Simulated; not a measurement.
# I7HgBe4, r2SCAN: a self-consistent calculation at fixed positions

Program: an electronic-structure code (development build), plane waves with its own PAW datasets. The cell is a crystal's, with a point defect. It was generated, and needn't be a real material.

## Input

Lengths are in Å, energies in eV and positions fractional. Keys for the starting density, mixing and convergence are left out.

```yaml
crystal:
  lattice:
    - [-0.039834, 0.125419, 6.147312]
    - [8.843663, -5.728505, 2.89642]
    - [2.866199, 5.555607, -2.975956]
  atoms:
    - { symbol: I, position: [0.112271, 0.054019, 0.296397] }
    - { symbol: I, position: [0.129838, 0.533599, 0.782172] }
    - { symbol: I, position: [0.893616, 0.449681, 0.205781] }
    - { symbol: I, position: [0.882421, 0.933233, 0.702769] }
    - { symbol: I, position: [0.40046, 0.167126, 0.947001] }
    - { symbol: I, position: [0.359832, 0.666917, 0.420682] }
    - { symbol: I, position: [0.626935, 0.318541, 0.587572] }
    - { symbol: Hg, position: [0.602071, 0.8186, 0.075566] }
    - { symbol: Be, position: [0.214486, 0.0112, 0.009612] }
    - { symbol: Be, position: [0.195053, 0.48101, 0.504765] }
    - { symbol: Be, position: [0.731539, 0.99562, 0.999812] }
    - { symbol: Be, position: [0.731072, 0.517121, 0.490948] }
kpoints:
  mp_grid: { grid: [4, 2, 3], shift: [0.5, 0.5, 0.5] }
magnetization:
  spin_polarized: false
scf:
  occupations: { method: gaussian, width: 0.1585 }
  lower_state_search: "off"
hamiltonian:
  pseudopotentials: { kind: paw }
  xc: r2scan
total_charge: -2
basis:
  ecutwfc: 500
```

## Result

- Free energy: -66885.9479 eV per cell, -5573.8290 eV per atom (its zero depends on the PAW datasets)
- Energy extrapolated to zero smearing: -66885.8950 eV per cell
- Valence electrons: 149
- k-points at the start of the run: 12
- Spin: not polarised

Electrons near each atom are the smooth valence density's integral over a sphere (radii in Å: I 1.40, Hg 1.40, Be 1.31). The spheres may overlap, only waves up to 11 Å⁻¹ are summed, and the values aren't ionic charges.

| Atom | Electrons |
|---|---|
| I 1 | 15.24 |
| I 2 | 15.31 |
| I 3 | 15.27 |
| I 4 | 15.19 |
| I 5 | 15.23 |
| I 6 | 15.16 |
| I 7 | 15.15 |
| Hg 8 | 18.63 |
| Be 9 | 1.93 |
| Be 10 | 2.37 |
| Be 11 | 1.83 |
| Be 12 | 1.75 |

Long-wave Fourier components of the smooth valence density, as its integral over the cell times exp(-iG·r), in electrons:

| h k l | d, Å | Re | Im |
|---|---|---|---|
| 0 1 0 | 10.520 | 0.23 | 2.32 |
| 0 0 1 | 6.258 | 2.79 | -2.62 |
| 0 1 -1 | 5.656 | 9.04 | 3.50 |
| 1 0 0 | 5.493 | -1.77 | 0.10 |
| 1 1 -1 | 5.308 | 0.74 | -6.70 |
| 1 1 0 | 5.291 | -3.58 | 0.93 |
| 0 2 0 | 5.260 | 14.8 | 3.49 |
| 1 0 -1 | 5.255 | -5.58 | 2.24 |
| 0 1 1 | 5.138 | 21.6 | -0.08 |
| 1 -1 0 | 4.535 | -2.79 | 5.09 |
| 1 2 -1 | 4.350 | 4.57 | 0.12 |
| 1 -1 -1 | 4.264 | -3.55 | 1.53 |
| 0 2 -1 | 4.262 | 3.20 | 0.69 |
| 1 2 0 | 4.212 | 4.66 | -3.05 |

This state isn't known to be the ground state.
